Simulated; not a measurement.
# Si15Gd3, a composed functional: a self-consistent calculation at fixed positions

Program: an electronic-structure code (development build), plane waves with its own PAW datasets. The system is an isolated atom, molecule or cluster in a periodic box.

## Input

Lengths are in Å, energies in eV and positions fractional. Keys for the starting density, mixing and convergence are left out.

```yaml
crystal:
  lattice:
    - [15.348729, 0.0, 0.0]
    - [0.0, 17.012634, 0.0]
    - [0.0, 0.0, 15.94754]
  atoms:
    - { symbol: Si, position: [0.574035262, 0.732159912, 0.439264728] }
    - { symbol: Si, position: [0.663629849, 0.552063007, 0.285728411] }
    - { symbol: Si, position: [0.434240212, 0.680093959, 0.651919078] }
    - { symbol: Si, position: [0.296875746, 0.508807772, 0.36438168] }
    - { symbol: Si, position: [0.611564211, 0.632083489, 0.594371436] }
    - { symbol: Si, position: [0.520926348, 0.500981308, 0.498045708] }
    - { symbol: Si, position: [0.47584085, 0.640330273, 0.509112675] }
    - { symbol: Si, position: [0.659269132, 0.491170532, 0.579957824] }
    - { symbol: Gd, position: [0.457034472, 0.60190522, 0.328526616] }
    - { symbol: Si, position: [0.703124254, 0.452672794, 0.437087466] }
    - { symbol: Si, position: [0.611095622, 0.320125575, 0.344905882] }
    - { symbol: Si, position: [0.564794536, 0.459092537, 0.356641105] }
    - { symbol: Si, position: [0.381275797, 0.44649977, 0.714271589] }
    - { symbol: Gd, position: [0.316892727, 0.546526258, 0.54416829] }
    - { symbol: Si, position: [0.561299635, 0.40015237, 0.654148325] }
    - { symbol: Si, position: [0.471684745, 0.267840088, 0.55960803] }
    - { symbol: Si, position: [0.423543686, 0.407046241, 0.569419784] }
    - { symbol: Gd, position: [0.403415416, 0.36597557, 0.392599096] }
kpoints:
  mp_grid: { grid: [1, 1, 1], shift: [0.0, 0.0, 0.0] }
magnetization:
  spin_polarized: false
scf:
  occupations: { method: fermi_dirac, width: 0.0115 }
  lower_state_search: "off"
hamiltonian:
  pseudopotentials: { kind: paw }
  xc: { exchange: pbe, correlation: pbe }
basis:
  ecutwfc: 420
```

## Result

- Free energy: -37493.6867 eV per cell, -2082.9826 eV per atom (its zero depends on the PAW datasets)
- Energy extrapolated to zero smearing: -37493.6826 eV per cell
- Valence electrons: 114
- k-points at the start of the run: 1
- Spin: not polarised

Electrons near each atom are the smooth valence density's integral over a sphere (radii in Å: Si 1.40, Gd 1.40). The spheres may overlap, only waves up to 11 Å⁻¹ are summed, and the values aren't ionic charges.

| Atom | Electrons |
|---|---|
| Si 1 | 2.79 |
| Si 2 | 2.79 |
| Si 3 | 2.79 |
| Si 4 | 2.96 |
| Si 5 | 2.93 |
| Si 6 | 3.32 |
| Si 7 | 3.48 |
| Si 8 | 3.25 |
| Gd 9 | 15.80 |
| Si 10 | 2.95 |
| Si 11 | 2.78 |
| Si 12 | 3.47 |
| Si 13 | 2.77 |
| Gd 14 | 15.82 |
| Si 15 | 2.94 |
| Si 16 | 2.78 |
| Si 17 | 3.46 |
| Gd 18 | 15.81 |

Long-wave Fourier components of the smooth valence density, as its integral over the cell times exp(-iG·r), in electrons:

| h k l | d, Å | Re | Im |
|---|---|---|---|
| 0 1 0 | 17.013 | -84.3 | 1.72 |
| 0 0 1 | 15.947 | -80.3 | -19.9 |
| 1 0 0 | 15.349 | -81.8 | -20.8 |
| 0 1 1 | 11.635 | 58.3 | 14.7 |
| 0 1 -1 | 11.635 | 59.6 | -14.9 |
| 1 1 0 | 11.396 | 57.3 | 17.1 |
| 1 -1 0 | 11.396 | 58.0 | 19.3 |
| 1 0 1 | 11.059 | 56.6 | 34.1 |
| 1 0 -1 | 11.059 | 55.9 | 0.70 |
| 1 1 1 | 9.272 | -39.9 | -26.8 |
| 1 1 -1 | 9.272 | -36.7 | -5.08 |
| 1 -1 1 | 9.272 | -38.4 | -29.0 |
| 1 -1 -1 | 9.272 | -40.3 | -0.38 |
| 0 2 0 | 8.506 | 28.8 | -5.08 |

This state isn't known to be the ground state.
